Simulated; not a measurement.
# K2SrAsF6, PBE: a self-consistent calculation at fixed positions

Program: an electronic-structure code (development build), plane waves with its own PAW datasets. The cell is a known structure type with other elements put in, then strained and with its atoms displaced. It was generated, and needn't be a real material.

## Input

Lengths are in Å, energies in eV and positions fractional. Keys for the starting density, mixing and convergence are left out.

```yaml
crystal:
  lattice:
    - [0.063459, 4.039547, 4.103264]
    - [4.3109, -0.087846, 4.254569]
    - [4.237202, 4.117154, -0.014148]
  atoms:
    - { symbol: K, position: [0.235642, 0.226418, 0.268616] }
    - { symbol: K, position: [0.757584, 0.721296, 0.744075] }
    - { symbol: Sr, position: [0.516401, 0.50367, 0.49839] }
    - { symbol: As, position: [0.966526, 0.003362, 0.02778] }
    - { symbol: F, position: [0.789769, 0.221121, 0.200387] }
    - { symbol: F, position: [0.242675, 0.779257, 0.224978] }
    - { symbol: F, position: [0.219677, 0.793655, 0.767753] }
    - { symbol: F, position: [0.76555, 0.217318, 0.756609] }
    - { symbol: F, position: [0.214645, 0.245489, 0.787093] }
    - { symbol: F, position: [0.770904, 0.771354, 0.234543] }
kpoints:
  mp_grid: { grid: [4, 4, 4], shift: [0.0, 0.5, 0.5] }
magnetization:
  spin_polarized: false
scf:
  occupations: { method: fermi_dirac, width: 0.0351 }
  lower_state_search: "off"
hamiltonian:
  pseudopotentials: { kind: paw }
  xc: pbe
basis:
  ecutwfc: 420
```

## Result

- Free energy: -16329.3939 eV per cell, -1632.9394 eV per atom (its zero depends on the PAW datasets)
- Energy extrapolated to zero smearing: -16329.3910 eV per cell
- Valence electrons: 85
- k-points at the start of the run: 32
- Spin: not polarised

Electrons near each atom are the smooth valence density's integral over a sphere (radii in Å: K 1.40, Sr 1.40, As 1.40, F 0.96). The spheres may overlap, only waves up to 11 Å⁻¹ are summed, and the values aren't ionic charges.

| Atom | Electrons |
|---|---|
| K 1 | 7.88 |
| K 2 | 7.87 |
| Sr 3 | 8.40 |
| As 4 | 15.70 |
| F 5 | 6.88 |
| F 6 | 6.76 |
| F 7 | 6.75 |
| F 8 | 6.79 |
| F 9 | 6.74 |
| F 10 | 6.83 |

Long-wave Fourier components of the smooth valence density, as its integral over the cell times exp(-iG·r), in electrons:

| h k l | d, Å | Re | Im |
|---|---|---|---|
| 0 1 0 | 4.950 | 11.5 | -0.28 |
| 0 0 1 | 4.838 | 10.1 | -1.79 |
| 1 1 1 | 4.811 | 9.33 | 1.03 |
| 1 0 0 | 4.716 | 11.9 | 3.07 |
| 0 1 1 | 4.241 | 18.8 | -5.13 |
| 1 1 0 | 4.182 | 18.0 | -2.05 |
| 1 0 1 | 4.120 | 17.8 | 0.27 |
| 1 2 1 | 3.027 | 14.4 | 4.61 |
| 0 1 -1 | 2.995 | 14.0 | 2.08 |
| 1 -1 0 | 2.957 | 14.4 | 1.70 |
| 1 1 2 | 2.953 | 14.2 | -4.82 |
| 1 0 -1 | 2.930 | 14.2 | 2.84 |
| 2 1 1 | 2.878 | 12.9 | 2.83 |
| 0 2 1 | 2.581 | 2.44 | -1.36 |

This state isn't known to be the ground state.
